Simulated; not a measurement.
# BiTl, a composed functional: a self-consistent calculation at fixed positions

Program: an electronic-structure code (development build), plane waves with its own PAW datasets. The cell is a known structure type with other elements put in, then strained and with its atoms displaced. It was generated, and needn't be a real material.

## Input

Lengths are in Å, energies in eV and positions fractional. Keys for the starting density, mixing and convergence are left out.

```yaml
crystal:
  lattice:
    - [-0.114305, 3.162891, 3.052773]
    - [3.183332, -0.117082, 3.055549]
    - [3.253224, 3.23556, -0.186973]
  atoms:
    - { symbol: Bi, position: [0.029166, 0.976589, 0.023415] }
    - { symbol: Tl, position: [0.50059, 0.465715, 0.489476] }
kpoints:
  mp_grid: { grid: [5, 5, 5], shift: [0.5, 0.5, 0.0] }
magnetization:
  spin_polarized: false
scf:
  occupations: { method: fermi_dirac, width: 0.0627 }
  lower_state_search: "off"
hamiltonian:
  pseudopotentials: { kind: paw }
  xc: { exchange: r2scan, correlation: pbesol }
basis:
  ecutwfc: 500
```

## Result

- Free energy: -23898.3786 eV per cell, -11949.1893 eV per atom (its zero depends on the PAW datasets)
- Energy extrapolated to zero smearing: -23898.3692 eV per cell
- Valence electrons: 28
- k-points at the start of the run: 63
- Spin: not polarised

Electrons near each atom are the smooth valence density's integral over a sphere (radii in Å: Bi 1.40, Tl 1.40). The spheres may overlap, only waves up to 11 Å⁻¹ are summed, and the values aren't ionic charges.

| Atom | Electrons |
|---|---|
| Bi 1 | 12.79 |
| Tl 2 | 11.25 |

Long-wave Fourier components of the smooth valence density, as its integral over the cell times exp(-iG·r), in electrons:

| h k l | d, Å | Re | Im |
|---|---|---|---|
| 0 0 1 | 3.853 | 1.16 | -2.02 |
| 0 1 0 | 3.740 | 1.31 | -0.39 |
| 1 0 0 | 3.735 | 1.05 | -1.73 |
| 1 1 1 | 3.561 | 1.33 | -3.93 |
| 0 1 1 | 3.271 | 15.8 | 2.10 |
| 1 0 1 | 3.253 | 15.6 | -2.31 |
| 1 1 0 | 3.140 | 15.3 | 1.23 |
| 1 0 -1 | 2.334 | 10.6 | -0.55 |
| 0 1 -1 | 2.330 | 10.3 | 2.37 |
| 1 -1 0 | 2.325 | 10.2 | -2.91 |
| 1 1 2 | 2.288 | 9.80 | -0.15 |
| 1 2 1 | 2.202 | 9.21 | 1.98 |
| 2 1 1 | 2.195 | 9.18 | -0.61 |
| 0 1 2 | 1.999 | 0.71 | -1.95 |

This state isn't known to be the ground state.
